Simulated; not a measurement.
# CNH3, r2SCAN: a self-consistent calculation at fixed positions

Program: an electronic-structure code (development build), plane waves with its own PAW datasets. The system is an isolated atom, molecule or cluster in a periodic box.

## Input

Lengths are in Å, energies in eV and positions fractional. Keys for the starting density, mixing and convergence are left out.

```yaml
crystal:
  lattice:
    - [12.776545, 0.0, 0.0]
    - [0.0, 13.54379, 0.0]
    - [0.0, 0.0, 12.730719]
  atoms:
    - { symbol: C, position: [0.482211255, 0.464392732, 0.478175564] }
    - { symbol: "N", position: [0.447993518, 0.538705128, 0.517603263] }
    - { symbol: H, position: [0.562251139, 0.459403503, 0.468952361] }
    - { symbol: H, position: [0.437748861, 0.412950763, 0.439324629] }
    - { symbol: H, position: [0.495505313, 0.587049237, 0.560675371] }
kpoints:
  mp_grid: { grid: [1, 1, 1], shift: [0.0, 0.0, 0.0] }
magnetization:
  spin_polarized: false
scf:
  occupations: { method: fermi_dirac }
  lower_state_search: "off"
hamiltonian:
  pseudopotentials: { kind: paw }
  xc: r2scan
basis:
  ecutwfc: 500
```

## Result

- Free energy: -683.3367 eV per cell, -136.6673 eV per atom (its zero depends on the PAW datasets)
- Energy extrapolated to zero smearing: -683.3367 eV per cell
- Valence electrons: 12
- k-points at the start of the run: 1
- Spin: not polarised

Electrons near each atom are the smooth valence density's integral over a sphere (radii in Å: C 1.06, N 1.02, H 0.66). The spheres may overlap, only waves up to 11 Å⁻¹ are summed, and the values aren't ionic charges.

| Atom | Electrons |
|---|---|
| C 1 | 5.12 |
| N 2 | 5.50 |
| H 3 | 0.97 |
| H 4 | 0.97 |
| H 5 | 0.91 |

Long-wave Fourier components of the smooth valence density, as its integral over the cell times exp(-iG·r), in electrons:

| h k l | d, Å | Re | Im |
|---|---|---|---|
| 0 1 0 | 13.544 | -11.2 | 0.12 |
| 1 0 0 | 12.777 | -11.2 | -2.18 |
| 0 0 1 | 12.731 | -11.5 | -0.17 |
| 1 1 0 | 9.294 | 10.7 | 1.92 |
| 1 -1 0 | 9.294 | 10.2 | 2.12 |
| 0 1 1 | 9.276 | 10.1 | 0.02 |
| 0 1 -1 | 9.276 | 11.3 | -0.28 |
| 1 0 1 | 9.018 | 10.8 | 2.24 |
| 1 0 -1 | 9.018 | 10.6 | 1.92 |
| 1 1 1 | 7.506 | -9.81 | -1.87 |
| 1 1 -1 | 7.506 | -10.7 | -1.79 |
| 1 -1 1 | 7.506 | -10.4 | -2.29 |
| 1 -1 -1 | 7.506 | -9.08 | -1.79 |
| 0 2 0 | 6.772 | 9.02 | -0.24 |

This state isn't known to be the ground state.
